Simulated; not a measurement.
# S3Sn3Rh3, r2SCAN: a self-consistent calculation at fixed positions

Program: an electronic-structure code (development build), plane waves with its own PAW datasets. The cell is a known structure type with other elements put in, then strained and with its atoms displaced. It was generated, and needn't be a real material.

## Input

Lengths are in Å, energies in eV and positions fractional. Keys for the starting density, mixing and convergence are left out.

```yaml
crystal:
  lattice:
    - [3.766244, 6.459113, -0.043854]
    - [-3.682898, 6.410993, 0.035634]
    - [-0.038683, -0.00231, 3.558794]
  atoms:
    - { symbol: S, position: [0.390419, 0.59014, 0.020002] }
    - { symbol: S, position: [0.650681, 0.987571, 0.034531] }
    - { symbol: S, position: [0.984954, 0.406297, 0.052913] }
    - { symbol: Sn, position: [0.689568, 0.300228, 0.434509] }
    - { symbol: Sn, position: [0.246908, 0.013975, 0.469355] }
    - { symbol: Sn, position: [0.981272, 0.752147, 0.536495] }
    - { symbol: Rh, position: [0.317361, 0.360845, 0.518306] }
    - { symbol: Rh, position: [0.654641, 0.680346, 0.460864] }
    - { symbol: Rh, position: [0.969959, 0.008185, 0.994908] }
kpoints:
  mp_grid: { grid: [3, 3, 5], shift: [0.5, 0.0, 0.5] }
magnetization:
  spin_polarized: false
scf:
  occupations: { method: fermi_dirac }
  lower_state_search: "off"
hamiltonian:
  pseudopotentials: { kind: paw }
  xc: r2scan
basis:
  ecutwfc: 500
```

## Result

- Free energy: -40078.6214 eV per cell, -4453.1802 eV per atom (its zero depends on the PAW datasets)
- Energy extrapolated to zero smearing: -40078.5329 eV per cell
- Valence electrons: 111
- k-points at the start of the run: 23
- Spin: not polarised

Electrons near each atom are the smooth valence density's integral over a sphere (radii in Å: S 1.32, Sn 1.40, Rh 1.40). The spheres may overlap, only waves up to 11 Å⁻¹ are summed, and the values aren't ionic charges.

| Atom | Electrons |
|---|---|
| S 1 | 5.21 |
| S 2 | 5.25 |
| S 3 | 5.12 |
| Sn 4 | 12.30 |
| Sn 5 | 12.17 |
| Sn 6 | 12.34 |
| Rh 7 | 16.08 |
| Rh 8 | 16.05 |
| Rh 9 | 16.51 |

Long-wave Fourier components of the smooth valence density, as its integral over the cell times exp(-iG·r), in electrons:

| h k l | d, Å | Re | Im |
|---|---|---|---|
| 1 0 0 | 6.482 | 6.09 | 3.46 |
| 1 1 0 | 6.435 | 8.53 | 4.68 |
| 0 1 0 | 6.410 | 4.05 | 1.17 |
| 2 1 0 | 3.738 | 15.4 | 15.2 |
| 1 -1 0 | 3.724 | 27.6 | -8.71 |
| 1 2 0 | 3.697 | 19.1 | -15.3 |
| 0 0 1 | 3.558 | -28.7 | -6.73 |
| 2 0 0 | 3.241 | -4.97 | -1.51 |
| 2 2 0 | 3.217 | -7.02 | 5.32 |
| 0 2 0 | 3.205 | 0.21 | 5.61 |
| 1 0 -1 | 3.145 | 10.1 | -0.13 |
| 0 1 1 | 3.135 | 13.0 | -1.14 |
| 1 1 -1 | 3.115 | 20.8 | 2.73 |
| 1 1 1 | 3.112 | 7.08 | -0.35 |

This state isn't known to be the ground state.
